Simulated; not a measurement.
# NiRuO2, PBE0: a self-consistent calculation at fixed positions

Program: an electronic-structure code (development build), plane waves with its own PAW datasets. The cell is a known structure type with other elements put in, then strained and with its atoms displaced. It was generated, and needn't be a real material.

## Input

Lengths are in Å, energies in eV and positions fractional. Keys for the starting density, mixing and convergence are left out.

```yaml
crystal:
  lattice:
    - [2.947336, 0.104839, -0.048508]
    - [-1.382875, 2.576671, 0.058882]
    - [-0.150788, -1.678323, 5.647886]
  atoms:
    - { symbol: Ni, position: [0.562978, 0.999477, 0.498295], spin: 2.0 }
    - { symbol: Ru, position: [0.936494, 0.996461, 0.015956], spin: -2.0 }
    - { symbol: O, position: [0.168963, 0.300481, 0.324872], spin: 0.0 }
    - { symbol: O, position: [0.894881, 0.800055, 0.702171], spin: 0.0 }
kpoints:
  mp_grid: { grid: [7, 7, 3], shift: [0, 0, 0] }
magnetization:
  spin_polarized: true
scf:
  occupations: { method: gaussian, width: 0.0169 }
hamiltonian:
  pseudopotentials: { kind: paw }
  xc: pbe0
basis:
  ecutwfc: 420
```

## Result

- Free energy: -12849.9782 eV per cell, -3212.4946 eV per atom (its zero depends on the PAW datasets)
- Energy extrapolated to zero smearing: -12849.9782 eV per cell
- Valence electrons: 46
- k-points at the start of the run: 74
- Spin: collinear
- Total spin moment of the cell: about -0.8 μB

Electrons near each atom are the smooth valence density's integral over a sphere (radii in Å: Ni 1.38, Ru 1.40, O 0.95). The spheres may overlap, only waves up to 11 Å⁻¹ are summed, and the values aren't ionic charges. The spin moments are the program's own, from other spheres that don't overlap.

| Atom | Electrons | Spin moment, μB |
|---|---|---|
| Ni 1 | 18.08 | 1.54 |
| Ru 2 | 15.71 | -1.39 |
| O 3 | 5.91 | -0.07 |
| O 4 | 5.86 | -0.11 |

Long-wave Fourier components of the smooth valence density, as its integral over the cell times exp(-iG·r), in electrons:

| h k l | d, Å | Re | Im |
|---|---|---|---|
| 0 0 1 | 5.667 | -6.98 | -1.16 |
| 0 0 2 | 2.833 | 15.9 | -0.48 |
| 1 0 0 | 2.608 | 1.18 | 6.99 |
| 0 1 -1 | 2.582 | 2.84 | -0.62 |
| 1 0 -1 | 2.538 | 22.0 | -1.49 |
| 0 1 0 | 2.527 | 20.3 | 0.21 |
| 1 -1 0 | 2.480 | 1.82 | 8.28 |
| 1 -1 1 | 2.364 | 20.3 | -2.42 |
| 1 0 1 | 2.230 | 10.8 | -0.43 |
| 0 1 -2 | 2.205 | 13.1 | 1.98 |
| 1 -1 -1 | 2.190 | 10.3 | -2.67 |
| 0 1 1 | 2.106 | -10.2 | 1.69 |
| 1 0 -2 | 2.105 | -11.3 | 8.19 |
| 1 -1 2 | 1.971 | -10.0 | 5.13 |

This state isn't known to be the ground state.
